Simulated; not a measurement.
# Pu2S4, r2SCAN: a self-consistent calculation at fixed positions

Program: an electronic-structure code (development build), plane waves with its own PAW datasets. The cell matches entry 2101580 of the Crystallography Open Database, at 1.036 times its volume per atom.

## Input

Lengths are in Å, energies in eV and positions fractional. Keys for the starting density, mixing and convergence are left out.

```yaml
crystal:
  lattice:
    - [3.990341, 0.0, 0.0]
    - [0.0, 3.990341, 0.0]
    - [0.0, 0.0, 8.057595]
  atoms:
    - { symbol: Pu, position: [0.0, 0.0, 0.018] }
    - { symbol: Pu, position: [0.5, 0.5, 0.482] }
    - { symbol: S, position: [0.0, 0.0, 0.385] }
    - { symbol: S, position: [0.5, 0.5, 0.115] }
    - { symbol: S, position: [0.5, 0.0, 0.75] }
    - { symbol: S, position: [0.0, 0.5, 0.75] }
kpoints:
  mp_grid: { grid: [5, 5, 3], shift: [0.5, 0.5, 0.0] }
magnetization:
  spin_polarized: false
scf:
  occupations: { method: gaussian, width: 0.0403 }
  lower_state_search: standard
hamiltonian:
  pseudopotentials: { kind: paw }
  xc: r2scan
basis:
  ecutwfc: 500
```

## Result

- Free energy: -33784.3324 eV per cell, -5630.7221 eV per atom (its zero depends on the PAW datasets)
- Energy extrapolated to zero smearing: -33784.3250 eV per cell
- Valence electrons: 56
- k-points at the start of the run: 12
- Spin: not polarised

Electrons near each atom are the smooth valence density's integral over a sphere (radii in Å: Pu 1.40, S 1.32). The spheres may overlap, only waves up to 11 Å⁻¹ are summed, and the values aren't ionic charges.

| Atom | Electrons |
|---|---|
| Pu 1 | 13.11 |
| Pu 2 | 13.11 |
| S 3 | 5.39 |
| S 4 | 5.39 |
| S 5 | 5.24 |
| S 6 | 5.24 |

Long-wave Fourier components of the smooth valence density, as the integral over the cell of the density times exp(-iG·r), in electrons:

| h k l | d, Å | Re | Im |
|---|---|---|---|
| 0 0 1 | 8.058 | 0.00 | 0.45 |
| 0 0 2 | 4.029 | 12.9 | 0.00 |
| 0 1 1 | 3.576 | 12.7 | 0.00 |
| 0 1 -1 | 3.576 | 12.7 | 0.00 |
| 1 0 1 | 3.576 | 12.7 | 0.00 |
| 1 0 -1 | 3.576 | 12.7 | 0.00 |
| 0 1 2 | 2.835 | 0.00 | 1.75 |
| 0 1 -2 | 2.835 | 0.00 | -1.75 |
| 1 0 2 | 2.835 | 0.00 | 1.75 |
| 1 0 -2 | 2.835 | 0.00 | -1.75 |
| 1 1 0 | 2.822 | 13.7 | 0.00 |
| 1 -1 0 | 2.822 | 13.7 | 0.00 |
| 0 0 3 | 2.686 | 0.00 | -11.7 |
| 1 1 1 | 2.663 | 0.00 | -8.32 |

This state isn't known to be the ground state.
